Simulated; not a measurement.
# YRu2Ge2, PBE: a self-consistent calculation at fixed positions

Program: an electronic-structure code (development build), plane waves with its own PAW datasets. The cell matches entry 1538035 of the Crystallography Open Database, at 0.978 times its volume per atom.

## Input

Lengths are in Å, energies in eV and positions fractional. Keys for the starting density, mixing and convergence are left out.

```yaml
crystal:
  lattice:
    - [0.0, 4.194397, 0.0]
    - [4.194397, 0.0, 0.0]
    - [2.097199, 2.097199, -4.882874]
  atoms:
    - { symbol: "Y", position: [0.0, 0.0, 0.0] }
    - { symbol: Ru, position: [0.75, 0.25, 0.5] }
    - { symbol: Ru, position: [0.25, 0.75, 0.5] }
    - { symbol: Ge, position: [0.371, 0.371, 0.258] }
    - { symbol: Ge, position: [0.629, 0.629, 0.742] }
kpoints:
  mp_grid: { grid: [5, 5, 4], shift: [0.5, 0.5, 0.5] }
magnetization:
  spin_polarized: false
scf:
  occupations: { method: fermi_dirac }
  lower_state_search: "off"
hamiltonian:
  pseudopotentials: { kind: paw }
  xc: pbe
basis:
  ecutwfc: 420
```

## Result

- Free energy: -24199.1585 eV per cell, -4839.8317 eV per atom (its zero depends on the PAW datasets)
- Energy extrapolated to zero smearing: -24199.1170 eV per cell
- Valence electrons: 71
- k-points at the start of the run: 30
- Spin: not polarised

Electrons near each atom are the smooth valence density's integral over a sphere (radii in Å: Y 1.40, Ru 1.40, Ge 1.40). The spheres may overlap, only waves up to 11 Å⁻¹ are summed, and the values aren't ionic charges.

| Atom | Electrons |
|---|---|
| Y 1 | 8.84 |
| Ru 2 | 15.48 |
| Ru 3 | 15.48 |
| Ge 4 | 13.61 |
| Ge 5 | 13.61 |

Long-wave Fourier components of the smooth valence density, as its integral over the cell times exp(-iG·r), in electrons:

| h k l | d, Å | Re | Im |
|---|---|---|---|
| 0 0 1 | 4.883 | -19.6 | 0.00 |
| 0 1 0 | 3.854 | -8.40 | 0.00 |
| 1 0 0 | 3.854 | -8.40 | 0.00 |
| 0 1 1 | 3.854 | -8.40 | 0.00 |
| 1 0 1 | 3.854 | -8.40 | 0.00 |
| 1 1 1 | 2.966 | 5.20 | 0.00 |
| 1 -1 0 | 2.966 | 5.20 | 0.00 |
| 0 1 -1 | 2.572 | 17.6 | 0.00 |
| 1 0 -1 | 2.572 | 17.6 | 0.00 |
| 0 1 2 | 2.572 | 17.6 | 0.00 |
| 1 0 2 | 2.572 | 17.6 | 0.00 |
| 1 1 0 | 2.535 | 19.5 | 0.00 |
| 1 -1 1 | 2.535 | 19.5 | 0.00 |
| 1 -1 -1 | 2.535 | 19.5 | 0.00 |

This state isn't known to be the ground state.
